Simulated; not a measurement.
# Cs4Sb2Ag2Cl12, PBE: a self-consistent calculation at fixed positions

Program: an electronic-structure code (development build), plane waves with its own PAW datasets. The cell is strained, with displaced atoms. It was generated, and needn't be a real material.

## Input

Lengths are in Å, energies in eV and positions fractional. Keys for the starting density, mixing and convergence are left out.

```yaml
crystal:
  lattice:
    - [-5.397463, -0.17912, 5.397504]
    - [5.291553, 0.018087, 5.291594]
    - [0.197207, 10.074378, -0.161034]
  atoms:
    - { symbol: Cs, position: [0.996243, 0.485976, 0.234413] }
    - { symbol: Cs, position: [0.493918, 0.991437, 0.754386] }
    - { symbol: Cs, position: [0.978657, 0.502481, 0.746794] }
    - { symbol: Cs, position: [0.489433, 0.005579, 0.253071] }
    - { symbol: Sb, position: [0.001716, 0.995126, 0.997119] }
    - { symbol: Sb, position: [0.52698, 0.484026, 0.495231] }
    - { symbol: Ag, position: [0.005402, 0.007366, 0.498925] }
    - { symbol: Ag, position: [0.493349, 0.503701, 0.996634] }
    - { symbol: Cl, position: [0.267547, 0.741694, 0.485574] }
    - { symbol: Cl, position: [0.753689, 0.251173, 0.006522] }
    - { symbol: Cl, position: [0.005196, 0.00658, 0.24262] }
    - { symbol: Cl, position: [0.499802, 0.478989, 0.752578] }
    - { symbol: Cl, position: [0.257086, 0.743678, 0.012932] }
    - { symbol: Cl, position: [0.722276, 0.258293, 0.48639] }
    - { symbol: Cl, position: [0.00486, 0.010788, 0.745562] }
    - { symbol: Cl, position: [0.492901, 0.514574, 0.239741] }
    - { symbol: Cl, position: [0.255851, 0.244925, 0.008279] }
    - { symbol: Cl, position: [0.745603, 0.75422, 0.510946] }
    - { symbol: Cl, position: [0.244806, 0.24212, 0.499694] }
    - { symbol: Cl, position: [0.756237, 0.744808, 0.993045] }
kpoints:
  mp_grid: { grid: [3, 3, 2], shift: [0.5, 0.5, 0.5] }
magnetization:
  spin_polarized: false
scf:
  occupations: { method: gaussian, width: 0.0617 }
  lower_state_search: "off"
hamiltonian:
  pseudopotentials: { kind: paw }
  xc: pbe
basis:
  ecutwfc: 420
```

## Result

- Free energy: -63811.4783 eV per cell, -3190.5739 eV per atom (its zero depends on the PAW datasets)
- Energy extrapolated to zero smearing: -63811.4783 eV per cell
- Valence electrons: 188
- k-points at the start of the run: 9
- Spin: not polarised

Electrons near each atom are the smooth valence density's integral over a sphere (radii in Å: Cs 1.40, Sb 1.40, Ag 1.40, Cl 1.28). The spheres may overlap, only waves up to 11 Å⁻¹ are summed, and the values aren't ionic charges.

| Atom | Electrons |
|---|---|
| Cs 1 | 6.69 |
| Cs 2 | 6.68 |
| Cs 3 | 6.68 |
| Cs 4 | 6.69 |
| Sb 5 | 12.89 |
| Sb 6 | 13.01 |
| Ag 7 | 17.97 |
| Ag 8 | 18.04 |
| Cl 9 | 6.21 |
| Cl 10 | 6.21 |
| Cl 11 | 6.27 |
| Cl 12 | 6.26 |
| Cl 13 | 6.23 |
| Cl 14 | 6.34 |
| Cl 15 | 6.28 |
| Cl 16 | 6.27 |
| Cl 17 | 6.22 |
| Cl 18 | 6.22 |
| Cl 19 | 6.22 |
| Cl 20 | 6.22 |

Long-wave Fourier components of the smooth valence density, as its integral over the cell times exp(-iG·r), in electrons:

| h k l | d, Å | Re | Im |
|---|---|---|---|
| 0 0 1 | 10.066 | 1.38 | -1.46 |
| 1 0 0 | 7.626 | -1.78 | 0.23 |
| 0 1 0 | 7.483 | -0.37 | -2.58 |
| 1 0 -1 | 6.226 | -4.69 | -2.39 |
| 0 1 1 | 6.020 | -10.1 | 2.79 |
| 0 1 -1 | 5.991 | -9.07 | 2.49 |
| 1 0 1 | 5.941 | -9.53 | -1.86 |
| 1 1 0 | 5.342 | 55.4 | -4.51 |
| 1 -1 0 | 5.341 | 55.3 | -3.54 |
| 0 0 2 | 5.033 | 54.7 | -0.39 |
| 1 -1 -1 | 4.793 | -1.57 | 1.33 |
| 1 1 -1 | 4.779 | 0.68 | 4.36 |
| 1 1 1 | 4.660 | -0.29 | 0.66 |
| 1 -1 1 | 4.646 | 1.83 | 5.42 |

This state isn't known to be the ground state.
